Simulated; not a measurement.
# Se8Rh6, BLYP: a self-consistent calculation at fixed positions

Program: an electronic-structure code (development build), plane waves with its own PAW datasets. The cell is a known structure type with other elements put in, then strained and with its atoms displaced. It was generated, and needn't be a real material.

## Input

Lengths are in Å, energies in eV and positions fractional. Keys for the starting density, mixing and convergence are left out.

```yaml
crystal:
  lattice:
    - [-4.031908, 3.972388, 4.153885]
    - [4.056302, -4.114478, 4.320368]
    - [4.085855, 4.168424, -4.295974]
  atoms:
    - { symbol: Se, position: [0.143397, 0.134119, 0.155251] }
    - { symbol: Se, position: [0.873863, 0.493139, 0.984692] }
    - { symbol: Se, position: [0.485263, 0.992269, 0.347532] }
    - { symbol: Se, position: [0.037097, 0.86593, 0.502587] }
    - { symbol: Se, position: [0.331287, 0.472564, 0.980721] }
    - { symbol: Se, position: [0.663937, 0.66367, 0.632063] }
    - { symbol: Se, position: [0.01369, 0.346536, 0.539748] }
    - { symbol: Se, position: [0.471136, 0.053908, 0.867052] }
    - { symbol: Rh, position: [0.304299, 0.63263, 0.382792] }
    - { symbol: Rh, position: [0.368793, 0.259602, 0.613535] }
    - { symbol: Rh, position: [0.707586, 0.812828, 0.075397] }
    - { symbol: Rh, position: [0.129957, 0.770138, 0.891523] }
    - { symbol: Rh, position: [0.668647, 0.413534, 0.269161] }
    - { symbol: Rh, position: [0.923377, 0.145832, 0.757931] }
kpoints:
  mp_grid: { grid: [3, 3, 3], shift: [0.5, 0.0, 0.0] }
magnetization:
  spin_polarized: false
scf:
  occupations: { method: fermi_dirac }
  lower_state_search: "off"
hamiltonian:
  pseudopotentials: { kind: paw }
  xc: blyp
basis:
  ecutwfc: 420
```

## Result

- Free energy: -82341.0892 eV per cell, -5881.5064 eV per atom (its zero depends on the PAW datasets)
- Energy extrapolated to zero smearing: -82340.8841 eV per cell
- Valence electrons: 230
- k-points at the start of the run: 14
- Spin: not polarised

Electrons near each atom are the smooth valence density's integral over a sphere (radii in Å: Se 1.40, Rh 1.40). The spheres may overlap, only waves up to 11 Å⁻¹ are summed, and the values aren't ionic charges.

| Atom | Electrons |
|---|---|
| Se 1 | 14.87 |
| Se 2 | 14.87 |
| Se 3 | 14.82 |
| Se 4 | 14.87 |
| Se 5 | 14.96 |
| Se 6 | 14.98 |
| Se 7 | 14.91 |
| Se 8 | 14.87 |
| Rh 9 | 16.01 |
| Rh 10 | 16.02 |
| Rh 11 | 15.85 |
| Rh 12 | 16.00 |
| Rh 13 | 15.98 |
| Rh 14 | 16.06 |

Long-wave Fourier components of the smooth valence density, as its integral over the cell times exp(-iG·r), in electrons:

| h k l | d, Å | Re | Im |
|---|---|---|---|
| 0 1 -1 | 5.971 | -9.56 | 0.48 |
| 0 1 0 | 5.888 | -4.08 | -1.42 |
| 1 0 -1 | 5.852 | 0.84 | -9.08 |
| 0 0 1 | 5.794 | 1.51 | 6.81 |
| 1 0 0 | 5.770 | 1.48 | -11.1 |
| 1 -1 0 | 5.717 | 8.88 | -6.20 |
| 1 1 -1 | 4.235 | -0.45 | 9.52 |
| 1 -1 -1 | 4.071 | -1.00 | -6.57 |
| 1 -1 1 | 4.068 | -4.91 | -0.30 |
| 1 1 -2 | 3.452 | 5.89 | -7.88 |
| 0 2 -1 | 3.450 | 7.00 | 16.3 |
| 0 1 -2 | 3.394 | -4.21 | 15.9 |
| 1 1 0 | 3.387 | -10.8 | -11.0 |
| 1 0 -2 | 3.372 | -1.39 | -0.20 |

This state isn't known to be the ground state.
